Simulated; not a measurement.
# Se2Li4, PBE: a self-consistent calculation at fixed positions

Program: an electronic-structure code (development build), plane waves with its own PAW datasets. The cell is strained, with displaced atoms. It was generated, and needn't be a real material.

## Input

Lengths are in Å, energies in eV and positions fractional. Keys for the starting density, mixing and convergence are left out.

```yaml
crystal:
  lattice:
    - [-6.215062, 3.083394, 3.108525]
    - [3.057991, -0.053332, 3.062776]
    - [3.083328, 3.113656, -0.078669]
  atoms:
    - { symbol: Se, position: [0.947732, 0.956982, 0.039978] }
    - { symbol: Se, position: [0.517346, 0.436529, 0.530163] }
    - { symbol: Li, position: [0.145576, 0.273477, 0.390629] }
    - { symbol: Li, position: [0.624539, 0.852588, 0.94008] }
    - { symbol: Li, position: [0.364153, 0.182336, 0.102066] }
    - { symbol: Li, position: [0.86977, 0.552294, 0.714905] }
kpoints:
  mp_grid: { grid: [3, 5, 5], shift: [0.0, 0.0, 0.5] }
magnetization:
  spin_polarized: false
scf:
  occupations: { method: methfessel_paxton, width: 0.0118 }
  lower_state_search: "off"
hamiltonian:
  pseudopotentials: { kind: paw }
  xc: pbe
basis:
  ecutwfc: 420
```

## Result

- Free energy: -11763.6520 eV per cell, -1960.6087 eV per atom (its zero depends on the PAW datasets)
- Energy extrapolated to zero smearing: -11763.6520 eV per cell
- Valence electrons: 44
- k-points at the start of the run: 38
- Spin: not polarised

Electrons near each atom are the smooth valence density's integral over a sphere (radii in Å: Se 1.40, Li 1.40). The spheres may overlap, only waves up to 11 Å⁻¹ are summed, and the values aren't ionic charges.

| Atom | Electrons |
|---|---|
| Se 1 | 15.11 |
| Se 2 | 15.11 |
| Li 3 | 2.62 |
| Li 4 | 2.91 |
| Li 5 | 2.62 |
| Li 6 | 2.82 |

Long-wave Fourier components of the smooth valence density, as its integral over the cell times exp(-iG·r), in electrons:

| h k l | d, Å | Re | Im |
|---|---|---|---|
| 1 0 0 | 7.144 | -0.88 | 6.22 |
| 0 0 1 | 3.789 | 1.33 | -0.53 |
| 0 1 0 | 3.744 | 0.39 | -3.14 |
| 1 -1 -1 | 3.694 | -0.81 | 9.49 |
| 1 0 -1 | 3.636 | 22.8 | 7.92 |
| 1 -1 0 | 3.596 | 24.5 | -5.43 |
| 2 0 0 | 3.572 | 20.6 | 4.89 |
| 0 1 1 | 3.515 | 22.7 | 2.44 |
| 1 0 1 | 3.118 | 14.9 | -0.69 |
| 1 1 0 | 3.092 | 13.0 | 7.99 |
| 2 -1 -1 | 3.089 | 12.4 | 1.89 |
| 2 0 -1 | 2.877 | -2.71 | 9.00 |
| 2 -1 0 | 2.858 | 0.46 | 7.63 |
| 1 1 1 | 2.798 | -1.37 | 3.25 |

This state isn't known to be the ground state.
